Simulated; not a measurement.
# Cs2Ga2Be2, a composed functional: a self-consistent calculation at fixed positions

Program: an electronic-structure code (development build), plane waves with its own PAW datasets. The cell is a known structure type with other elements put in, at an estimated volume. It was generated, and needn't be a real material.

## Input

Lengths are in Å, energies in eV and positions fractional. Keys for the starting density, mixing and convergence are left out.

```yaml
crystal:
  lattice:
    - [5.595855, 0.0, 0.0]
    - [0.0, 4.799408, 0.0]
    - [0.0, 0.0, 6.461677]
  atoms:
    - { symbol: Cs, position: [0.25, 0.5, 0.7107] }
    - { symbol: Cs, position: [0.75, 0.5, 0.2893] }
    - { symbol: Ga, position: [0.0, 0.0, 0.0] }
    - { symbol: Ga, position: [0.5, 0.0, 0.0] }
    - { symbol: Be, position: [0.25, 0.0, 0.2907] }
    - { symbol: Be, position: [0.75, 0.0, 0.7093] }
kpoints:
  mp_grid: { grid: [3, 4, 3], shift: [0.0, 0.0, 0.0] }
magnetization:
  spin_polarized: false
scf:
  occupations: { method: fermi_dirac }
  lower_state_search: "off"
hamiltonian:
  pseudopotentials: { kind: paw }
  xc: { exchange: { slater: 0.41, b88: 0.59 }, correlation: vwn5 }
basis:
  ecutwfc: 420
```

## Result

- Free energy: -19046.8353 eV per cell, -3174.4725 eV per atom (its zero depends on the PAW datasets)
- Energy extrapolated to zero smearing: -19046.7485 eV per cell
- Valence electrons: 48
- k-points at the start of the run: 12
- Spin: not polarised

Electrons near each atom are the smooth valence density's integral over a sphere (radii in Å: Cs 1.40, Ga 1.40, Be 1.31). The spheres may overlap, only waves up to 11 Å⁻¹ are summed, and the values aren't ionic charges.

| Atom | Electrons |
|---|---|
| Cs 1 | 6.73 |
| Cs 2 | 6.73 |
| Ga 3 | 12.00 |
| Ga 4 | 12.00 |
| Be 5 | 1.51 |
| Be 6 | 1.51 |

Long-wave Fourier components of the smooth valence density, as its integral over the cell times exp(-iG·r), in electrons:

| h k l | d, Å | Re | Im |
|---|---|---|---|
| 0 0 1 | 6.462 | 19.6 | 0.00 |
| 0 1 0 | 4.799 | 13.6 | 0.00 |
| 1 0 1 | 4.230 | 7.63 | 0.00 |
| 1 0 -1 | 4.230 | -7.63 | 0.00 |
| 0 1 1 | 3.853 | 22.2 | 0.00 |
| 0 1 -1 | 3.853 | 22.2 | 0.00 |
| 0 0 2 | 3.231 | 11.6 | 0.00 |
| 1 1 1 | 3.173 | -7.65 | 0.00 |
| 1 1 -1 | 3.173 | 7.65 | 0.00 |
| 1 -1 1 | 3.173 | -7.65 | 0.00 |
| 1 -1 -1 | 3.173 | 7.65 | 0.00 |
| 1 0 2 | 2.798 | -2.35 | 0.00 |
| 1 0 -2 | 2.798 | 2.35 | 0.00 |
| 2 0 0 | 2.798 | 11.7 | 0.00 |

This state isn't known to be the ground state.
